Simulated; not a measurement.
# Y4F4S3, a composed functional: a self-consistent calculation at fixed positions

Program: an electronic-structure code (development build), plane waves with its own PAW datasets. The cell is a crystal's, with a point defect. It was generated, and needn't be a real material.

## Input

Lengths are in Å, energies in eV and positions fractional. Keys for the starting density, mixing and convergence are left out.

```yaml
crystal:
  lattice:
    - [4.061837, -0.027901, 0.071558]
    - [-2.055082, 3.29728, 0.021519]
    - [0.294444, 0.27224, 16.188768]
  atoms:
    - { symbol: "Y", position: [0.341256, 0.669525, 0.24854] }
    - { symbol: "Y", position: [0.66826, 0.332369, 0.745732] }
    - { symbol: F, position: [0.338058, 0.65732, 0.752131] }
    - { symbol: F, position: [0.666694, 0.338989, 0.246703] }
    - { symbol: S, position: [0.323133, 0.664825, 0.085583] }
    - { symbol: S, position: [0.649025, 0.314618, 0.58508] }
    - { symbol: S, position: [0.66172, 0.327236, 0.913781] }
    - { symbol: F, position: [0.008727, 0.003461, 0.249528] }
    - { symbol: F, position: [0.992976, 0.998525, 0.748548] }
    - { symbol: "Y", position: [0.004034, 0.006996, 0.001344] }
    - { symbol: "Y", position: [0.99517, 0.993259, 0.502083] }
kpoints:
  mp_grid: { grid: [5, 6, 2], shift: [0.0, 0.5, 0.5] }
magnetization:
  spin_polarized: false
scf:
  occupations: { method: fermi_dirac, width: 0.0243 }
  lower_state_search: "off"
hamiltonian:
  pseudopotentials: { kind: paw }
  xc: { exchange: pbe, correlation: pbe }
basis:
  ecutwfc: 420
```

## Result

- Free energy: -21353.4332 eV per cell, -1941.2212 eV per atom (its zero depends on the PAW datasets)
- Energy extrapolated to zero smearing: -21353.4324 eV per cell
- Valence electrons: 90
- k-points at the start of the run: 30
- Spin: not polarised

Electrons near each atom are the smooth valence density's integral over a sphere (radii in Å: Y 1.40, F 0.96, S 1.32). The spheres may overlap, only waves up to 11 Å⁻¹ are summed, and the values aren't ionic charges.

| Atom | Electrons |
|---|---|
| Y 1 | 8.91 |
| Y 2 | 8.97 |
| F 3 | 6.79 |
| F 4 | 6.79 |
| S 5 | 5.54 |
| S 6 | 5.54 |
| S 7 | 5.49 |
| F 8 | 6.79 |
| F 9 | 6.79 |
| Y 10 | 8.97 |
| Y 11 | 8.82 |

Long-wave Fourier components of the smooth valence density, as its integral over the cell times exp(-iG·r), in electrons:

| h k l | d, Å | Re | Im |
|---|---|---|---|
| 0 0 1 | 16.174 | 5.01 | 3.04 |
| 0 0 2 | 8.087 | -19.3 | -6.00 |
| 0 0 3 | 5.391 | -0.44 | 4.74 |
| 0 0 4 | 4.043 | 45.6 | -2.35 |
| 1 -1 0 | 3.476 | 7.30 | -2.56 |
| 1 0 0 | 3.429 | 6.14 | 2.67 |
| 1 -1 1 | 3.407 | 2.38 | 1.94 |
| 1 -1 -1 | 3.390 | -5.29 | 3.28 |
| 1 0 1 | 3.388 | -6.05 | -3.71 |
| 1 0 -1 | 3.322 | 3.78 | -1.86 |
| 0 1 0 | 3.282 | 6.72 | -2.96 |
| 0 1 1 | 3.238 | 2.72 | 1.25 |
| 0 0 5 | 3.235 | -2.36 | 1.45 |
| 1 0 2 | 3.214 | 7.26 | 1.97 |

This state isn't known to be the ground state.
